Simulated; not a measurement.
# ThSe, PBE: a self-consistent calculation at fixed positions

Program: an electronic-structure code (development build), plane waves with its own PAW datasets. The cell matches entry 1536157 of the Crystallography Open Database, at 0.996 times its volume per atom.

## Input

Lengths are in Å, energies in eV and positions fractional. Keys for the starting density, mixing and convergence are left out.

```yaml
crystal:
  lattice:
    - [0.0, 2.927777, 2.927777]
    - [2.927777, 0.0, 2.927777]
    - [2.927777, 2.927777, 0.0]
  atoms:
    - { symbol: Th, position: [0.0, 0.0, 0.0] }
    - { symbol: Se, position: [0.5, 0.5, 0.5] }
kpoints:
  mp_grid: { grid: [5, 5, 5], shift: [0.0, 0.0, 0.0] }
magnetization:
  spin_polarized: false
scf:
  occupations: { method: fermi_dirac }
  lower_state_search: "off"
hamiltonian:
  pseudopotentials: { kind: paw }
  xc: pbe
basis:
  ecutwfc: 420
```

## Result

- Free energy: -18705.7823 eV per cell, -9352.8911 eV per atom (its zero depends on the PAW datasets)
- Energy extrapolated to zero smearing: -18705.7487 eV per cell
- Valence electrons: 28
- k-points at the start of the run: 10
- Spin: not polarised

Electrons near each atom are the smooth valence density's integral over a sphere (radii in Å: Th 1.40, Se 1.40). The spheres may overlap, only waves up to 11 Å⁻¹ are summed, and the values aren't ionic charges.

| Atom | Electrons |
|---|---|
| Th 1 | 8.67 |
| Se 2 | 15.37 |

Long-wave Fourier components of the smooth valence density, as its integral over the cell times exp(-iG·r), in electrons:

| h k l | d, Å | Re | Im |
|---|---|---|---|
| 0 0 1 | 3.381 | -6.93 | 0.00 |
| 0 1 0 | 3.381 | -6.93 | 0.00 |
| 1 0 0 | 3.381 | -6.93 | 0.00 |
| 1 1 1 | 3.381 | -6.93 | 0.00 |
| 0 1 1 | 2.928 | 14.3 | 0.00 |
| 1 0 1 | 2.928 | 14.3 | 0.00 |
| 1 1 0 | 2.928 | 14.3 | 0.00 |
| 0 1 -1 | 2.070 | 9.31 | 0.00 |
| 1 0 -1 | 2.070 | 9.31 | 0.00 |
| 1 1 2 | 2.070 | 9.31 | 0.00 |
| 1 -1 0 | 2.070 | 9.31 | 0.00 |
| 1 2 1 | 2.070 | 9.31 | 0.00 |
| 2 1 1 | 2.070 | 9.31 | 0.00 |
| 0 1 2 | 1.766 | -6.34 | 0.00 |

This state isn't known to be the ground state.
